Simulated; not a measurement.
# NiCl2O2H4, PBE +U: a self-consistent calculation at fixed positions

Program: an electronic-structure code (development build), plane waves with its own PAW datasets. The cell is a known structure type with other elements put in, at an estimated volume. It was generated, and needn't be a real material.

## Input

Lengths are in Å, energies in eV and positions fractional. Keys for the starting density, mixing and convergence are left out.

```yaml
crystal:
  lattice:
    - [3.698556, 4.39294, 0.0]
    - [3.698556, -4.39294, 0.0]
    - [0.555497, 0.0, -3.642965]
  atoms:
    - { symbol: Ni, position: [0.0, 0.0, 0.0], spin: 2.0 }
    - { symbol: Cl, position: [0.24089, 0.24089, 0.4415] }
    - { symbol: Cl, position: [0.75911, 0.75911, 0.5585] }
    - { symbol: O, position: [0.24432, 0.75568, 0.0] }
    - { symbol: O, position: [0.75568, 0.24432, 0.0] }
    - { symbol: H, position: [0.408189, 0.786764, 0.889308] }
    - { symbol: H, position: [0.213236, 0.591811, 0.110692] }
    - { symbol: H, position: [0.591811, 0.213236, 0.110692] }
    - { symbol: H, position: [0.786764, 0.408189, 0.889308] }
kpoints:
  mp_grid: { grid: [3, 3, 5], shift: [0.0, 0.0, 0.0] }
magnetization:
  spin_polarized: true
scf:
  occupations: { method: tetrahedron }
hamiltonian:
  pseudopotentials: { kind: paw }
  xc: pbe
  hubbard:
    projectors: all-electron-ortho-atomic
    sites: [{ species: Ni, l: d, u_eff: 4.27 }]
    double_counting: amf
basis:
  ecutwfc: 420
```

## Result

- Free energy: -9201.4140 eV per cell, -1022.3793 eV per atom (its zero depends on the PAW datasets)
- Valence electrons: 48
- k-points at the start of the run: 16
- Spin: collinear
- Total spin moment of the cell: about 2.0 μB

Electrons near each atom are the smooth valence density's integral over a sphere (radii in Å: Ni 1.38, Cl 1.28, O 0.95, H 0.66). The spheres may overlap, only waves up to 11 Å⁻¹ are summed, and the values aren't ionic charges. The spin moments are the program's own, from other spheres that don't overlap.

| Atom | Electrons | Spin moment, μB |
|---|---|---|
| Ni 1 | 16.91 | 1.73 |
| Cl 2 | 6.21 | 0.06 |
| Cl 3 | 6.21 | 0.06 |
| O 4 | 6.01 | 0.01 |
| O 5 | 6.01 | 0.01 |
| H 6 | 1.04 | 0.00 |
| H 7 | 1.04 | 0.00 |
| H 8 | 1.04 | 0.00 |
| H 9 | 1.04 | 0.00 |

Eigenvalues of the Hubbard occupation matrices (spin up; spin down):

- Ni 1 3d: 1.00 1.00 1.00 1.00 1.00; 0.10 0.14 1.00 1.00 1.00

Long-wave Fourier components of the smooth valence density, as its integral over the cell times exp(-iG·r), in electrons:

| h k l | d, Å | Re | Im |
|---|---|---|---|
| 0 1 0 | 5.620 | 16.3 | 0.00 |
| 1 0 0 | 5.620 | 16.3 | 0.00 |
| 1 -1 0 | 4.393 | 12.9 | 0.00 |
| 1 1 0 | 3.656 | 16.5 | 0.00 |
| 0 0 1 | 3.643 | 17.8 | 0.00 |
| 0 1 1 | 3.233 | 10.1 | 0.00 |
| 1 0 1 | 3.233 | 10.1 | 0.00 |
| 0 1 -1 | 2.907 | 15.4 | 0.00 |
| 1 0 -1 | 2.907 | 15.4 | 0.00 |
| 0 2 0 | 2.810 | -2.56 | 0.00 |
| 2 0 0 | 2.810 | -2.56 | 0.00 |
| 1 -1 1 | 2.804 | -2.56 | 0.00 |
| 1 -1 -1 | 2.804 | -2.56 | 0.00 |
| 1 1 1 | 2.800 | 28.6 | 0.00 |

This state isn't known to be the ground state.
